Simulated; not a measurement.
# Fe2Cl2O2, r2SCAN: a self-consistent calculation at fixed positions

Program: an electronic-structure code (development build), plane waves with its own PAW datasets. The cell matches entry 1010645 of the Crystallography Open Database, at 0.980 times its volume per atom.

## Input

Lengths are in Å, energies in eV and positions fractional. Keys for the starting density, mixing and convergence are left out.

```yaml
crystal:
  lattice:
    - [3.72459485, 0.0, 0.0]
    - [0.0, 7.5981735, 0.0]
    - [0.0, 0.0, 3.27764347]
  atoms:
    - { symbol: Fe, position: [0.0, 0.097, 0.5] }
    - { symbol: Fe, position: [0.5, 0.903, 0.0] }
    - { symbol: Cl, position: [0.0, 0.305, 0.0] }
    - { symbol: Cl, position: [0.5, 0.695, 0.5] }
    - { symbol: O, position: [0.0, 0.917, 0.0] }
    - { symbol: O, position: [0.5, 0.083, 0.5] }
kpoints:
  mp_grid: { grid: [5, 3, 6], shift: [0.0, 0.0, 0.5] }
magnetization:
  spin_polarized: true
scf:
  occupations: { method: fermi_dirac, width: 0.0383 }
hamiltonian:
  pseudopotentials: { kind: paw }
  xc: r2scan
basis:
  ecutwfc: 500
```

## Result

- Free energy: -12277.9307 eV per cell, -2046.3218 eV per atom (its zero depends on the PAW datasets)
- Energy extrapolated to zero smearing: -12277.9230 eV per cell
- Valence electrons: 58
- k-points at the start of the run: 18
- Spin: collinear
- Total spin moment of the cell: about 9.6 μB

Electrons near each atom are the smooth valence density's integral over a sphere (radii in Å: Fe 1.40, Cl 1.28, O 0.95). The spheres may overlap, only waves up to 11 Å⁻¹ are summed, and the values aren't ionic charges. The spin moments are the program's own, from other spheres that don't overlap.

| Atom | Electrons | Spin moment, μB |
|---|---|---|
| Fe 1 | 16.11 | 3.65 |
| Fe 2 | 16.11 | 3.65 |
| Cl 3 | 6.32 | 0.24 |
| Cl 4 | 6.32 | 0.24 |
| O 5 | 5.81 | 0.43 |
| O 6 | 5.81 | 0.43 |

Long-wave Fourier components of the smooth valence density, as its integral over the cell times exp(-iG·r), in electrons:

| h k l | d, Å | Re | Im |
|---|---|---|---|
| 0 1 0 | 7.598 | 30.0 | 0.00 |
| 0 2 0 | 3.799 | 6.55 | 0.00 |
| 1 1 0 | 3.344 | 0.00 | -16.3 |
| 1 -1 0 | 3.344 | 0.00 | 16.3 |
| 0 1 1 | 3.010 | 0.00 | 10.6 |
| 0 1 -1 | 3.010 | 0.00 | 10.6 |
| 1 2 0 | 2.660 | 0.00 | -8.94 |
| 1 -2 0 | 2.660 | 0.00 | 8.94 |
| 0 3 0 | 2.533 | -0.67 | 0.00 |
| 0 2 1 | 2.482 | 0.00 | 28.6 |
| 0 2 -1 | 2.482 | 0.00 | 28.6 |
| 1 0 1 | 2.461 | -7.08 | 0.00 |
| 1 0 -1 | 2.461 | -7.08 | 0.00 |
| 1 1 1 | 2.341 | -10.7 | 0.00 |

This state isn't known to be the ground state.
